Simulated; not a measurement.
# ZrCo3B2, a composed functional: a self-consistent calculation at fixed positions

Program: an electronic-structure code (development build), plane waves with its own PAW datasets. The cell is strained, with displaced atoms. It was generated, and needn't be a real material.

## Input

Lengths are in Å, energies in eV and positions fractional. Keys for the starting density, mixing and convergence are left out.

```yaml
crystal:
  lattice:
    - [2.336864, 4.053804, 0.002524]
    - [-2.343023, 4.05736, 0.002986]
    - [-0.000289, 0.00199, 2.932135]
  atoms:
    - { symbol: Zr, position: [0.00302, 0.003024, 0.013263] }
    - { symbol: Co, position: [0.497956, 0.458565, 0.450034] }
    - { symbol: Co, position: [0.532722, 0.985348, 0.490502] }
    - { symbol: Co, position: [0.024504, 0.493628, 0.513249] }
    - { symbol: B, position: [0.335309, 0.368198, 0.962419] }
    - { symbol: B, position: [0.707199, 0.667055, 0.941561] }
kpoints:
  mp_grid: { grid: [5, 5, 6], shift: [0.5, 0.0, 0.0] }
magnetization:
  spin_polarized: false
scf:
  occupations: { method: cold, width: 0.0329 }
  lower_state_search: "off"
hamiltonian:
  pseudopotentials: { kind: paw }
  xc: { exchange: { rpbe: 0.76, b88: 0.24 }, correlation: lyp }
basis:
  ecutwfc: 420
```

## Result

- Free energy: -19900.2806 eV per cell, -3316.7134 eV per atom (its zero depends on the PAW datasets)
- Energy extrapolated to zero smearing: -19900.2805 eV per cell
- Valence electrons: 69
- k-points at the start of the run: 76
- Spin: not polarised

Electrons near each atom are the smooth valence density's integral over a sphere (radii in Å: Zr 1.40, Co 1.39, B 1.15). The spheres may overlap, only waves up to 11 Å⁻¹ are summed, and the values aren't ionic charges.

| Atom | Electrons |
|---|---|
| Zr 1 | 10.38 |
| Co 2 | 18.27 |
| Co 3 | 17.98 |
| Co 4 | 18.29 |
| B 5 | 3.94 |
| B 6 | 3.54 |

Long-wave Fourier components of the smooth valence density, as its integral over the cell times exp(-iG·r), in electrons:

| h k l | d, Å | Re | Im |
|---|---|---|---|
| 0 1 0 | 4.056 | -8.29 | -2.83 |
| 1 1 0 | 4.056 | -8.70 | 7.37 |
| 1 0 0 | 4.051 | -7.80 | 0.60 |
| 0 0 1 | 2.932 | -28.5 | -3.18 |
| 1 1 1 | 2.378 | 16.1 | -9.50 |
| 0 1 1 | 2.377 | 12.4 | 3.13 |
| 1 0 1 | 2.376 | 14.0 | 3.95 |
| 0 1 -1 | 2.375 | 14.3 | 1.10 |
| 1 0 -1 | 2.375 | 13.9 | -4.87 |
| 1 1 -1 | 2.375 | 14.2 | -0.95 |
| 1 2 0 | 2.343 | -3.57 | -7.09 |
| 1 -1 0 | 2.340 | -4.63 | 2.66 |
| 2 1 0 | 2.340 | -4.82 | -4.57 |
| 0 2 0 | 2.028 | 30.5 | 7.43 |

This state isn't known to be the ground state.
